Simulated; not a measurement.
# Te6Cr2Ge2, PBE0: a self-consistent calculation at fixed positions

Program: an electronic-structure code (development build), plane waves with its own PAW datasets. The cell matches entry 1543733 of the Crystallography Open Database, at 1.000 times its volume per atom.

## Input

Lengths are in Å, energies in eV and positions fractional. Keys for the starting density, mixing and convergence are left out.

```yaml
crystal:
  lattice:
    - [6.809635, 0.0, 0.0]
    - [-3.404818, 5.89732, 0.0]
    - [-3.404818, 1.965773, 6.815266]
  atoms:
    - { symbol: Te, position: [0.9112, 0.7188, 0.7446] }
    - { symbol: Te, position: [0.2812, 0.4478, 0.7446] }
    - { symbol: Te, position: [0.5522, 0.0888, 0.7446] }
    - { symbol: Te, position: [0.0888, 0.2812, 0.2554] }
    - { symbol: Te, position: [0.7188, 0.5522, 0.2554] }
    - { symbol: Te, position: [0.4478, 0.9112, 0.2554] }
    - { symbol: Cr, position: [0.3302, 0.6698, 0.9906] }
    - { symbol: Cr, position: [0.6698, 0.3302, 0.0094] }
    - { symbol: Ge, position: [0.059, 0.941, 0.177] }
    - { symbol: Ge, position: [0.941, 0.059, 0.823] }
kpoints:
  mp_grid: { grid: [2, 2, 2], shift: [0, 0, 0] }
magnetization:
  spin_polarized: false
scf:
  occupations: { method: gaussian, width: 0.1919 }
hamiltonian:
  pseudopotentials: { kind: paw }
  xc: pbe0
basis:
  ecutwfc: 420
```

## Result

The hybrid ran on the mesh above. Its free energy and density were then corrected to a 3×3×3 mesh, by adding the change that a PBE run showed between the two meshes.

- Free energy: -57243.4768 eV per cell, -5724.3477 eV per atom (its zero depends on the PAW datasets)
- Valence electrons: 152
- k-points at the start of the run: 4
- Spin: not polarised

Electrons near each atom are the smooth valence density's integral over a sphere (radii in Å: Te 1.40, Cr 1.40, Ge 1.40). The spheres may overlap, only waves up to 11 Å⁻¹ are summed, and the values aren't ionic charges.

| Atom | Electrons |
|---|---|
| Te 1 | 14.14 |
| Te 2 | 14.14 |
| Te 3 | 14.14 |
| Te 4 | 14.14 |
| Te 5 | 14.14 |
| Te 6 | 14.14 |
| Cr 7 | 13.05 |
| Cr 8 | 13.05 |
| Ge 9 | 13.13 |
| Ge 10 | 13.13 |

Long-wave Fourier components of the smooth valence density, as its integral over the cell times exp(-iG·r), in electrons:

| h k l | d, Å | Re | Im |
|---|---|---|---|
| 0 0 1 | 6.815 | 33.9 | 0.00 |
| 1 -1 -1 | 5.666 | 3.21 | 0.00 |
| 0 1 0 | 5.666 | 3.21 | 0.00 |
| 1 0 0 | 5.666 | 3.21 | 0.00 |
| 1 0 -1 | 5.108 | 1.88 | 0.00 |
| 1 -1 0 | 5.108 | 1.88 | 0.00 |
| 0 1 1 | 5.108 | 1.88 | 0.00 |
| 1 0 1 | 3.862 | -4.08 | 0.00 |
| 1 -1 -2 | 3.862 | -4.08 | 0.00 |
| 0 1 -1 | 3.862 | -4.08 | 0.00 |
| 0 0 2 | 3.408 | -54.1 | 0.00 |
| 2 -1 -1 | 3.405 | 10.6 | 0.00 |
| 1 -2 -1 | 3.405 | 10.6 | 0.00 |
| 1 1 0 | 3.405 | 10.6 | 0.00 |

This state isn't known to be the ground state.
